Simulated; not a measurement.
# Pd2Sn6O3PrCr, PBE: a self-consistent calculation at fixed positions

Program: an electronic-structure code (development build), plane waves with its own PAW datasets. The cell is a stack of two films. It was generated, and needn't be a real material.

## Input

Lengths are in Å, energies in eV and positions fractional. Keys for the starting density, mixing and convergence are left out.

```yaml
crystal:
  lattice:
    - [3.97974, 0.003802, -0.014964]
    - [-0.003802, -3.975297, 0.001342]
    - [-0.047971, -0.004301, 12.815579]
  atoms:
    - { symbol: Pd, position: [0.333752, 0.339324, 0.071248] }
    - { symbol: Pd, position: [0.418343, 0.277757, 0.392444] }
    - { symbol: Sn, position: [0.901587, 0.844731, 0.083353] }
    - { symbol: Sn, position: [0.854126, 0.840788, 0.423301] }
    - { symbol: Sn, position: [0.91544, 0.336222, 0.246441] }
    - { symbol: Sn, position: [0.891317, 0.351319, 0.575222] }
    - { symbol: Sn, position: [0.431821, 0.829501, 0.227269] }
    - { symbol: Sn, position: [0.357466, 0.837712, 0.574353] }
    - { symbol: O, position: [0.077225, 0.280493, 0.729875] }
    - { symbol: O, position: [0.483098, 0.363478, 0.882279] }
    - { symbol: O, position: [0.543708, 0.81624, 0.734259] }
    - { symbol: Pr, position: [0.093685, 0.805117, 0.869311] }
    - { symbol: Cr, position: [0.575004, 0.264015, 0.703826] }
kpoints:
  mp_grid: { grid: [5, 5, 2], shift: [0.5, 0.5, 0.5] }
magnetization:
  spin_polarized: false
scf:
  occupations: { method: fermi_dirac }
  lower_state_search: "off"
hamiltonian:
  pseudopotentials: { kind: paw }
  xc: pbe
basis:
  ecutwfc: 420
```

## Result

- Free energy: -62098.2389 eV per cell, -4776.7876 eV per atom (its zero depends on the PAW datasets)
- Energy extrapolated to zero smearing: -62097.9356 eV per cell
- Valence electrons: 165
- k-points at the start of the run: 25
- Spin: not polarised

Electrons near each atom are the smooth valence density's integral over a sphere (radii in Å: Pd 1.40, Sn 1.40, O 0.95, Pr 1.40, Cr 1.40). The spheres may overlap, only waves up to 11 Å⁻¹ are summed, and the values aren't ionic charges.

| Atom | Electrons |
|---|---|
| Pd 1 | 17.44 |
| Pd 2 | 17.62 |
| Sn 3 | 12.65 |
| Sn 4 | 12.68 |
| Sn 5 | 12.64 |
| Sn 6 | 13.03 |
| Sn 7 | 12.69 |
| Sn 8 | 12.73 |
| O 9 | 5.71 |
| O 10 | 5.52 |
| O 11 | 5.72 |
| Pr 12 | 10.38 |
| Cr 13 | 14.55 |

Long-wave Fourier components of the smooth valence density, as its integral over the cell times exp(-iG·r), in electrons:

| h k l | d, Å | Re | Im |
|---|---|---|---|
| 0 0 1 | 12.815 | -12.4 | -8.39 |
| 0 0 2 | 6.408 | -4.48 | -14.3 |
| 0 0 3 | 4.272 | 2.47 | -15.0 |
| 1 0 0 | 3.980 | -12.7 | -6.61 |
| 0 1 0 | 3.975 | -0.53 | -16.1 |
| 1 0 -1 | 3.809 | 7.27 | -7.28 |
| 0 1 1 | 3.797 | -1.56 | 4.87 |
| 0 1 -1 | 3.796 | -6.49 | 6.31 |
| 1 0 1 | 3.793 | 3.87 | -14.7 |
| 1 0 -2 | 3.392 | 7.71 | -4.70 |
| 0 1 2 | 3.379 | -2.17 | 8.63 |
| 0 1 -2 | 3.377 | 2.22 | 5.21 |
| 1 0 2 | 3.369 | 9.03 | -7.46 |
| 0 0 4 | 3.204 | -9.02 | -4.29 |

This state isn't known to be the ground state.
